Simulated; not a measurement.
# Fe2O4Ag2, r2SCAN with spin-orbit coupling: a self-consistent calculation at fixed positions

Program: an electronic-structure code (development build), plane waves with its own PAW datasets. The cell matches entry 2105341 of the Crystallography Open Database, at 1.016 times its volume per atom.

## Input

Lengths are in Å, energies in eV and positions fractional. Keys for the starting density, mixing and convergence are left out.

```yaml
crystal:
  lattice:
    - [1.527346, 2.645439, 0.0]
    - [-1.527346, 2.645439, 0.0]
    - [0.0, 0.0, 12.459]
  atoms:
    - { symbol: Fe, position: [0.0, 0.0, 0.0], spin: 4, spin_axis: [0.0, 0.0, 1.0] }
    - { symbol: Fe, position: [0.0, 0.0, 0.5], spin: -4, spin_axis: [0.0, 0.0, 1.0] }
    - { symbol: O, position: [0.3333, 0.3334, 0.0833] }
    - { symbol: O, position: [0.6666, 0.6667, 0.5833] }
    - { symbol: O, position: [0.3333, 0.3334, 0.4167] }
    - { symbol: O, position: [0.6667, 0.6667, 0.9167] }
    - { symbol: Ag, position: [0.3333, 0.3334, 0.25] }
    - { symbol: Ag, position: [0.6666, 0.6667, 0.75] }
kpoints:
  mp_grid: { grid: [7, 7, 2], shift: [0.0, 0.0, 0.5] }
magnetization:
  noncollinear: true
  spin_orbit: true
scf:
  occupations: { method: fermi_dirac }
hamiltonian:
  pseudopotentials: { kind: paw_fr }
  xc: r2scan
basis:
  ecutwfc: 500
```

## Result

- Free energy: -26434.4800 eV per cell, -3304.3100 eV per atom (its zero depends on the PAW datasets)
- Energy extrapolated to zero smearing: -26434.4776 eV per cell
- Valence electrons: 94
- k-points at the start of the run: 98
- Spin: spinor wavefunctions
- Total spin moment of the cell: about (0.0, 0.0, 0.0) μB

Electrons near each atom are the smooth valence density's integral over a sphere (radii in Å: Fe 1.40, O 0.95, Ag 1.40). The spheres may overlap, only waves up to 11 Å⁻¹ are summed, and the values aren't ionic charges. The spin moments are the program's own, under a smooth weight round each atom that overlaps its neighbours', so an atom can show some of a neighbour's spin and they needn't add up to the total.

| Atom | Electrons | Spin moment (x, y, z), μB |
|---|---|---|
| Fe 1 | 15.63 | 0.00, 0.00, 4.03 |
| Fe 2 | 15.63 | 0.00, 0.00, -4.03 |
| O 3 | 5.73 | 0.00, 0.00, 0.67 |
| O 4 | 5.73 | 0.00, 0.00, -0.67 |
| O 5 | 5.73 | 0.00, 0.00, -0.67 |
| O 6 | 5.73 | 0.00, 0.00, 0.67 |
| Ag 7 | 18.12 | 0.00, 0.00, 0.00 |
| Ag 8 | 18.12 | 0.00, 0.00, 0.00 |

Long-wave Fourier components of the smooth valence density, as its integral over the cell times exp(-iG·r), in electrons:

| h k l | d, Å | Re | Im |
|---|---|---|---|
| 0 0 2 | 6.229 | 6.01 | 0.00 |
| 0 0 4 | 3.115 | 39.6 | 0.00 |
| 0 1 0 | 2.645 | 1.10 | 0.01 |
| 1 0 0 | 2.645 | 1.10 | 0.00 |
| 1 1 0 | 2.645 | 1.11 | 0.00 |
| 0 1 1 | 2.588 | -26.3 | 0.01 |
| 0 1 -1 | 2.588 | 26.3 | -0.01 |
| 1 0 1 | 2.588 | -26.3 | -0.01 |
| 1 0 -1 | 2.588 | 26.3 | 0.01 |
| 1 1 1 | 2.588 | 26.3 | 0.00 |
| 1 1 -1 | 2.588 | -26.3 | 0.00 |
| 0 1 2 | 2.435 | 26.4 | 0.00 |
| 0 1 -2 | 2.435 | 26.4 | 0.00 |
| 1 0 2 | 2.435 | 26.4 | 0.00 |

This state isn't known to be the ground state.
